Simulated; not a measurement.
# Tl2Li2LaFeGe3, r2SCAN: a self-consistent calculation at fixed positions

Program: an electronic-structure code (development build), plane waves with its own PAW datasets. The cell is a stack of two films. It was generated, and needn't be a real material.

## Input

Lengths are in Å, energies in eV and positions fractional. Keys for the starting density, mixing and convergence are left out.

```yaml
crystal:
  lattice:
    - [3.95206, 0.013856, -0.021828]
    - [0.013856, 4.011925, 0.014726]
    - [-0.067094, 0.045264, 12.209441]
  atoms:
    - { symbol: Tl, position: [0.111407, 0.234111, 0.173275] }
    - { symbol: Tl, position: [0.090222, 0.297729, 0.370764] }
    - { symbol: Li, position: [0.582889, 0.711172, 0.047519] }
    - { symbol: Li, position: [0.630187, 0.793867, 0.263484] }
    - { symbol: La, position: [0.352644, 0.24719, 0.805615] }
    - { symbol: Fe, position: [0.787785, 0.730928, 0.632486] }
    - { symbol: Ge, position: [0.823395, 0.790961, 0.903033] }
    - { symbol: Ge, position: [0.820031, 0.215511, 0.561453] }
    - { symbol: Ge, position: [0.35913, 0.774066, 0.543496] }
kpoints:
  mp_grid: { grid: [5, 5, 2], shift: [0.0, 0.5, 0.5] }
magnetization:
  spin_polarized: false
scf:
  occupations: { method: fermi_dirac }
  lower_state_search: "off"
hamiltonian:
  pseudopotentials: { kind: paw }
  xc: r2scan
basis:
  ecutwfc: 500
```

## Result

- Free energy: -46983.4117 eV per cell, -5220.3791 eV per atom (its zero depends on the PAW datasets)
- Energy extrapolated to zero smearing: -46983.3019 eV per cell
- Valence electrons: 101
- k-points at the start of the run: 25
- Spin: not polarised

Electrons near each atom are the smooth valence density's integral over a sphere (radii in Å: Tl 1.40, Li 1.40, La 1.40, Fe 1.40, Ge 1.40). The spheres may overlap, only waves up to 11 Å⁻¹ are summed, and the values aren't ionic charges.

| Atom | Electrons |
|---|---|
| Tl 1 | 11.47 |
| Tl 2 | 11.56 |
| Li 3 | 2.95 |
| Li 4 | 2.58 |
| La 5 | 8.21 |
| Fe 6 | 16.46 |
| Ge 7 | 12.99 |
| Ge 8 | 13.43 |
| Ge 9 | 13.38 |

Long-wave Fourier components of the smooth valence density, as its integral over the cell times exp(-iG·r), in electrons:

| h k l | d, Å | Re | Im |
|---|---|---|---|
| 0 0 1 | 12.209 | -21.8 | 14.1 |
| 0 0 2 | 6.104 | 9.23 | -11.8 |
| 0 0 3 | 4.069 | -9.88 | 30.0 |
| 0 1 0 | 4.012 | 3.79 | 4.93 |
| 1 0 0 | 3.952 | 13.2 | 11.8 |
| 0 1 1 | 3.820 | -19.0 | 3.61 |
| 0 1 -1 | 3.803 | 21.5 | -1.52 |
| 1 0 -1 | 3.772 | 18.3 | 5.87 |
| 1 0 1 | 3.748 | -18.9 | -8.73 |
| 0 1 2 | 3.364 | 8.48 | 11.1 |
| 0 1 -2 | 3.341 | -3.17 | 12.9 |
| 1 0 -2 | 3.334 | -11.0 | 5.02 |
| 1 0 2 | 3.301 | 5.51 | 9.62 |
| 0 0 4 | 3.052 | -20.6 | -10.4 |

This state isn't known to be the ground state.
